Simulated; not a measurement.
# Cs2F6Co, a composed functional: a self-consistent calculation at fixed positions

Program: an electronic-structure code (development build), plane waves with its own PAW datasets. The cell is strained, with displaced atoms. It was generated, and needn't be a real material.

## Input

Lengths are in Å, energies in eV and positions fractional. Keys for the starting density, mixing and convergence are left out.

```yaml
crystal:
  lattice:
    - [0.027112, 4.34169, 4.351308]
    - [4.538831, -0.075588, 4.454008]
    - [4.53787, 4.443429, -0.074627]
  atoms:
    - { symbol: Cs, position: [0.24211, 0.239263, 0.265721] }
    - { symbol: Cs, position: [0.775479, 0.720956, 0.7518] }
    - { symbol: F, position: [0.824622, 0.124931, 0.200005] }
    - { symbol: F, position: [0.193928, 0.807369, 0.144209] }
    - { symbol: F, position: [0.213185, 0.8138, 0.807035] }
    - { symbol: F, position: [0.803935, 0.208657, 0.80156] }
    - { symbol: F, position: [0.212552, 0.204674, 0.789692] }
    - { symbol: F, position: [0.805523, 0.783086, 0.21054] }
    - { symbol: Co, position: [0.984246, 0.99325, 0.010691] }
kpoints:
  mp_grid: { grid: [4, 4, 4], shift: [0.5, 0.0, 0.0] }
magnetization:
  spin_polarized: false
scf:
  occupations: { method: fermi_dirac, width: 0.1208 }
  lower_state_search: "off"
hamiltonian:
  pseudopotentials: { kind: paw }
  xc:
    exchange: { pbe: { weight: 1.0, kappa: 1.057, mu: 0.1223 } }
    correlation: lyp
basis:
  ecutwfc: 420
```

## Result

- Free energy: -21032.5141 eV per cell, -2336.9460 eV per atom (its zero depends on the PAW datasets)
- Energy extrapolated to zero smearing: -21032.3603 eV per cell
- Valence electrons: 77
- k-points at the start of the run: 32
- Spin: not polarised

Electrons near each atom are the smooth valence density's integral over a sphere (radii in Å: Cs 1.40, F 0.96, Co 1.39). The spheres may overlap, only waves up to 11 Å⁻¹ are summed, and the values aren't ionic charges.

| Atom | Electrons |
|---|---|
| Cs 1 | 6.67 |
| Cs 2 | 6.68 |
| F 3 | 7.05 |
| F 4 | 6.93 |
| F 5 | 6.74 |
| F 6 | 6.73 |
| F 7 | 6.65 |
| F 8 | 6.72 |
| Co 9 | 21.88 |

Long-wave Fourier components of the smooth valence density, as the integral over the cell of the density times exp(-iG·r), in electrons:

| h k l | d, Å | Re | Im |
|---|---|---|---|
| 0 1 0 | 5.225 | 28.4 | 1.85 |
| 0 0 1 | 5.223 | 27.9 | 0.22 |
| 1 1 1 | 5.105 | 32.0 | 2.32 |
| 1 0 0 | 5.064 | 28.4 | 0.57 |
| 0 1 1 | 4.525 | 21.4 | -0.38 |
| 1 1 0 | 4.437 | 17.6 | 1.81 |
| 1 0 1 | 4.428 | 20.7 | -2.37 |
| 0 1 -1 | 3.199 | 12.3 | 6.21 |
| 1 2 1 | 3.178 | 16.1 | 2.01 |
| 1 1 2 | 3.174 | 18.0 | -2.28 |
| 1 0 -1 | 3.158 | 11.6 | 1.64 |
| 1 -1 0 | 3.155 | 14.9 | -0.03 |
| 2 1 1 | 3.073 | 12.9 | 0.92 |
| 0 2 1 | 2.729 | 6.52 | -3.08 |

This state isn't known to be the ground state. Spin polarisation was switched off, and a magnetic state may lie much lower.
